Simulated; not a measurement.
# K2CrBr4, PBE: a self-consistent calculation at fixed positions

Program: an electronic-structure code (development build), plane waves with its own PAW datasets. The cell is a crystal's, with a point defect. It was generated, and needn't be a real material.

## Input

Lengths are in Å, energies in eV and positions fractional. Keys for the starting density, mixing and convergence are left out.

```yaml
crystal:
  lattice:
    - [0.00781, 5.253396, -0.032736]
    - [5.247724, 0.00781, -0.013859]
    - [2.649017, 2.6808, -8.15076]
  atoms:
    - { symbol: K, position: [0.396988, 0.350623, 0.258745] }
    - { symbol: Cr, position: [0.648159, 0.662053, 0.706032] }
    - { symbol: K, position: [0.001255, 0.995367, 0.99319] }
    - { symbol: Br, position: [0.687719, 0.159522, 0.682186] }
    - { symbol: Br, position: [0.172245, 0.650887, 0.68982] }
    - { symbol: Br, position: [0.367109, 0.855991, 0.278828] }
    - { symbol: Br, position: [0.845352, 0.364394, 0.298116] }
kpoints:
  mp_grid: { grid: [4, 4, 3], shift: [0.0, 0.5, 0.0] }
magnetization:
  spin_polarized: false
scf:
  occupations: { method: fermi_dirac }
  lower_state_search: "off"
hamiltonian:
  pseudopotentials: { kind: paw }
  xc: pbe
basis:
  ecutwfc: 420
```

## Result

- Free energy: -17587.9185 eV per cell, -2512.5598 eV per atom (its zero depends on the PAW datasets)
- Energy extrapolated to zero smearing: -17587.6872 eV per cell
- Valence electrons: 60
- k-points at the start of the run: 24
- Spin: not polarised

Electrons near each atom are the smooth valence density's integral over a sphere (radii in Å: K 1.40, Cr 1.40, Br 1.40). The spheres may overlap, only waves up to 11 Å⁻¹ are summed, and the values aren't ionic charges.

| Atom | Electrons |
|---|---|
| K 1 | 8.19 |
| Cr 2 | 12.81 |
| K 3 | 7.79 |
| Br 4 | 6.06 |
| Br 5 | 6.07 |
| Br 6 | 6.19 |
| Br 7 | 6.18 |

Long-wave Fourier components of the smooth valence density, as its integral over the cell times exp(-iG·r), in electrons:

| h k l | d, Å | Re | Im |
|---|---|---|---|
| 0 0 1 | 8.127 | -3.91 | 3.79 |
| 1 0 1 | 5.017 | -4.18 | -2.99 |
| 0 1 1 | 5.002 | -5.60 | -3.13 |
| 0 1 0 | 4.986 | -3.71 | 4.53 |
| 1 0 0 | 4.981 | -5.73 | 5.70 |
| 0 0 2 | 4.064 | -23.5 | -6.55 |
| 1 0 2 | 3.795 | 20.8 | 0.09 |
| 0 1 2 | 3.779 | 19.9 | -0.88 |
| 0 1 -1 | 3.760 | 21.2 | 0.14 |
| 1 0 -1 | 3.748 | 19.2 | -2.66 |
| 1 1 1 | 3.718 | 6.39 | 0.38 |
| 1 -1 0 | 3.707 | 6.24 | 0.06 |
| 1 1 2 | 3.397 | 6.96 | 5.01 |
| 1 -1 1 | 3.379 | 3.20 | 4.30 |

This state isn't known to be the ground state.
